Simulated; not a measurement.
# Mo2InO8Rb, PBE: a self-consistent calculation at fixed positions

Program: an electronic-structure code (development build), plane waves with its own PAW datasets. The cell is strained, with displaced atoms. It was generated, and needn't be a real material.

## Input

Lengths are in Å, energies in eV and positions fractional. Keys for the starting density, mixing and convergence are left out.

```yaml
crystal:
  lattice:
    - [6.008072, -0.124949, 0.013219]
    - [-3.112245, 5.120452, 0.129893]
    - [0.017324, 0.206555, 7.861613]
  atoms:
    - { symbol: Mo, position: [0.300205, 0.682935, 0.229995] }
    - { symbol: Mo, position: [0.682822, 0.331968, 0.776116] }
    - { symbol: In, position: [0.959861, 0.997808, 0.961279] }
    - { symbol: O, position: [0.29395, 0.684746, 0.494252] }
    - { symbol: O, position: [0.60564, 0.315732, 0.513956] }
    - { symbol: Rb, position: [0.986669, 0.981091, 0.493149] }
    - { symbol: O, position: [0.140657, 0.255294, 0.154979] }
    - { symbol: O, position: [0.696082, 0.853889, 0.168613] }
    - { symbol: O, position: [0.12936, 0.844794, 0.17255] }
    - { symbol: O, position: [0.266457, 0.158976, 0.808519] }
    - { symbol: O, position: [0.803985, 0.669578, 0.834381] }
    - { symbol: O, position: [0.837761, 0.143951, 0.825357] }
kpoints:
  mp_grid: { grid: [4, 4, 3], shift: [0.0, 0.5, 0.5] }
magnetization:
  spin_polarized: false
scf:
  occupations: { method: fermi_dirac }
  lower_state_search: "off"
hamiltonian:
  pseudopotentials: { kind: paw }
  xc: pbe
basis:
  ecutwfc: 420
```

## Result

- Free energy: -23309.5808 eV per cell, -1942.4651 eV per atom (its zero depends on the PAW datasets)
- Energy extrapolated to zero smearing: -23309.5718 eV per cell
- Valence electrons: 98
- k-points at the start of the run: 24
- Spin: not polarised

Electrons near each atom are the smooth valence density's integral over a sphere (radii in Å: Mo 1.40, In 1.40, O 0.95, Rb 1.40). The spheres may overlap, only waves up to 11 Å⁻¹ are summed, and the values aren't ionic charges.

| Atom | Electrons |
|---|---|
| Mo 1 | 12.63 |
| Mo 2 | 12.91 |
| In 3 | 12.61 |
| O 4 | 5.39 |
| O 5 | 5.36 |
| Rb 6 | 7.46 |
| O 7 | 5.49 |
| O 8 | 5.55 |
| O 9 | 5.64 |
| O 10 | 5.60 |
| O 11 | 5.73 |
| O 12 | 5.88 |

Long-wave Fourier components of the smooth valence density, as its integral over the cell times exp(-iG·r), in electrons:

| h k l | d, Å | Re | Im |
|---|---|---|---|
| 0 0 1 | 7.853 | 11.8 | 3.20 |
| 1 -1 0 | 5.260 | 8.86 | -0.55 |
| 1 0 0 | 5.067 | 12.4 | 1.99 |
| 0 1 0 | 5.049 | 12.6 | 0.56 |
| 1 -1 -1 | 4.416 | -6.75 | 0.54 |
| 0 1 1 | 4.354 | 35.4 | -1.73 |
| 1 -1 1 | 4.325 | 31.0 | 8.47 |
| 1 0 1 | 4.321 | -12.7 | 4.61 |
| 1 0 -1 | 4.197 | 36.6 | 5.16 |
| 0 1 -1 | 4.148 | -14.3 | -0.24 |
| 0 0 2 | 3.926 | -11.0 | 3.46 |
| 0 1 2 | 3.183 | 16.1 | 2.44 |
| 1 -1 -2 | 3.181 | 5.93 | -1.42 |
| 1 0 2 | 3.153 | -2.61 | 3.90 |

This state isn't known to be the ground state.
